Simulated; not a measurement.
# Cr2Sb2, PBE: a self-consistent calculation at fixed positions

Program: an electronic-structure code (development build), plane waves with its own PAW datasets. The cell is a known structure type with other elements put in, at an estimated volume. It was generated, and needn't be a real material.

## Input

Lengths are in Å, energies in eV and positions fractional. Keys for the starting density, mixing and convergence are left out.

```yaml
crystal:
  lattice:
    - [2.78480848, 2.78480848, 0.0]
    - [-2.78480848, 2.78480848, 0.0]
    - [0.0, 0.0, 5.56961696]
  atoms:
    - { symbol: Cr, position: [0.0, 0.0, 0.0], spin: 3.0 }
    - { symbol: Cr, position: [0.5, 0.5, 0.5], spin: 3.0 }
    - { symbol: Sb, position: [0.0, 0.0, 0.5] }
    - { symbol: Sb, position: [0.5, 0.5, 0.0] }
kpoints:
  mp_grid: { grid: [5, 5, 3], shift: [0.0, 0.0, 0.5] }
magnetization:
  spin_polarized: true
scf:
  occupations: { method: fermi_dirac, width: 0.0177 }
hamiltonian:
  pseudopotentials: { kind: paw }
  xc: pbe
basis:
  ecutwfc: 420
```

## Result

- Free energy: -19723.3369 eV per cell, -4930.8342 eV per atom (its zero depends on the PAW datasets)
- Energy extrapolated to zero smearing: -19723.3354 eV per cell
- Valence electrons: 58
- k-points at the start of the run: 12
- Spin: collinear
- Total spin moment of the cell: about 6.1 μB

Electrons near each atom are the smooth valence density's integral over a sphere (radii in Å: Cr 1.40, Sb 1.40). The spheres may overlap, only waves up to 11 Å⁻¹ are summed, and the values aren't ionic charges. The spin moments are the program's own, from other spheres that don't overlap.

| Atom | Electrons | Spin moment, μB |
|---|---|---|
| Cr 1 | 13.10 | 3.11 |
| Cr 2 | 13.10 | 3.11 |
| Sb 3 | 13.23 | -0.18 |
| Sb 4 | 13.23 | -0.18 |

Long-wave Fourier components of the smooth valence density, as the integral over the cell of the density times exp(-iG·r), in electrons:

| h k l | d, Å | Re | Im |
|---|---|---|---|
| 0 1 1 | 3.216 | 0.79 | 0.00 |
| 0 1 -1 | 3.216 | 0.79 | 0.00 |
| 1 0 1 | 3.216 | 0.79 | 0.00 |
| 1 0 -1 | 3.216 | 0.79 | 0.00 |
| 0 0 2 | 2.785 | 34.4 | 0.00 |
| 1 1 0 | 2.785 | 34.4 | 0.00 |
| 1 -1 0 | 2.785 | 34.4 | 0.00 |
| 0 2 0 | 1.969 | 24.6 | 0.00 |
| 1 1 2 | 1.969 | 24.6 | 0.00 |
| 1 1 -2 | 1.969 | 24.6 | 0.00 |
| 1 -1 2 | 1.969 | 24.6 | 0.00 |
| 1 -1 -2 | 1.969 | 24.6 | 0.00 |
| 2 0 0 | 1.969 | 24.6 | 0.00 |
| 0 1 3 | 1.679 | 1.56 | 0.00 |

This state isn't known to be the ground state.
